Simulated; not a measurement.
# Er2Ni2Si4, PBE: a self-consistent calculation at fixed positions

Program: an electronic-structure code (development build), plane waves with its own PAW datasets. The cell is strained, with displaced atoms. It was generated, and needn't be a real material.

## Input

Lengths are in Å, energies in eV and positions fractional. Keys for the starting density, mixing and convergence are left out.

```yaml
crystal:
  lattice:
    - [3.846951, -0.032032, 0.004932]
    - [1.990516, -8.158254, 0.050382]
    - [-0.004919, 0.022834, -3.778361]
  atoms:
    - { symbol: Er, position: [0.113741, 0.79365, 0.762064], spin: 3.0 }
    - { symbol: Er, position: [0.889465, 0.211569, 0.233701], spin: 3.0 }
    - { symbol: Ni, position: [0.330543, 0.35322, 0.734579], spin: 2.0 }
    - { symbol: Ni, position: [0.670988, 0.645131, 0.248775], spin: 2.0 }
    - { symbol: Si, position: [0.46492, 0.076419, 0.748197], spin: 0.0 }
    - { symbol: Si, position: [0.547682, 0.923337, 0.256911], spin: 0.0 }
    - { symbol: Si, position: [0.743199, 0.500518, 0.754701], spin: 0.0 }
    - { symbol: Si, position: [0.26247, 0.499101, 0.25444], spin: 0.0 }
kpoints:
  mp_grid: { grid: [5, 3, 5], shift: [0.5, 0.5, 0.0] }
magnetization:
  spin_polarized: true
scf:
  occupations: { method: fermi_dirac, width: 0.1364 }
hamiltonian:
  pseudopotentials: { kind: paw }
  xc: pbe
basis:
  ecutwfc: 420
```

## Result

- Free energy: -38402.8807 eV per cell, -4800.3601 eV per atom (its zero depends on the PAW datasets)
- Energy extrapolated to zero smearing: -38402.6561 eV per cell
- Valence electrons: 96
- k-points at the start of the run: 38
- Spin: collinear
- Total spin moment of the cell: about 5.2 μB

Electrons near each atom are the smooth valence density's integral over a sphere (radii in Å: Er 1.40, Ni 1.38, Si 1.40). The spheres may overlap, only waves up to 11 Å⁻¹ are summed, and the values aren't ionic charges. The spin moments are the program's own, from other spheres that don't overlap.

| Atom | Electrons | Spin moment, μB |
|---|---|---|
| Er 1 | 20.09 | 2.62 |
| Er 2 | 20.08 | 2.63 |
| Ni 3 | 18.48 | 0.01 |
| Ni 4 | 18.48 | 0.01 |
| Si 5 | 3.87 | -0.01 |
| Si 6 | 3.86 | 0.00 |
| Si 7 | 3.98 | 0.00 |
| Si 8 | 3.99 | 0.00 |

Long-wave Fourier components of the smooth valence density, as its integral over the cell times exp(-iG·r), in electrons:

| h k l | d, Å | Re | Im |
|---|---|---|---|
| 0 1 0 | 8.141 | -11.3 | -0.28 |
| 0 2 0 | 4.071 | -31.4 | 0.91 |
| 0 0 1 | 3.778 | 1.51 | -0.03 |
| 1 1 0 | 3.757 | 11.6 | -0.59 |
| 1 0 0 | 3.730 | 6.96 | -0.04 |
| 0 1 -1 | 3.443 | 7.28 | 0.10 |
| 0 1 1 | 3.412 | -4.42 | 1.44 |
| 1 2 0 | 3.163 | 14.9 | 0.67 |
| 1 -1 0 | 3.114 | 13.0 | -0.28 |
| 0 2 -1 | 2.786 | 35.5 | -1.64 |
| 0 2 1 | 2.753 | -39.0 | -1.29 |
| 0 3 0 | 2.714 | 3.84 | 1.30 |
| 1 1 -1 | 2.671 | 39.8 | -1.96 |
| 1 1 1 | 2.657 | -34.8 | -1.11 |

This state isn't known to be the ground state. An open f shell has many self-consistent states, and a run often ends in a higher one.
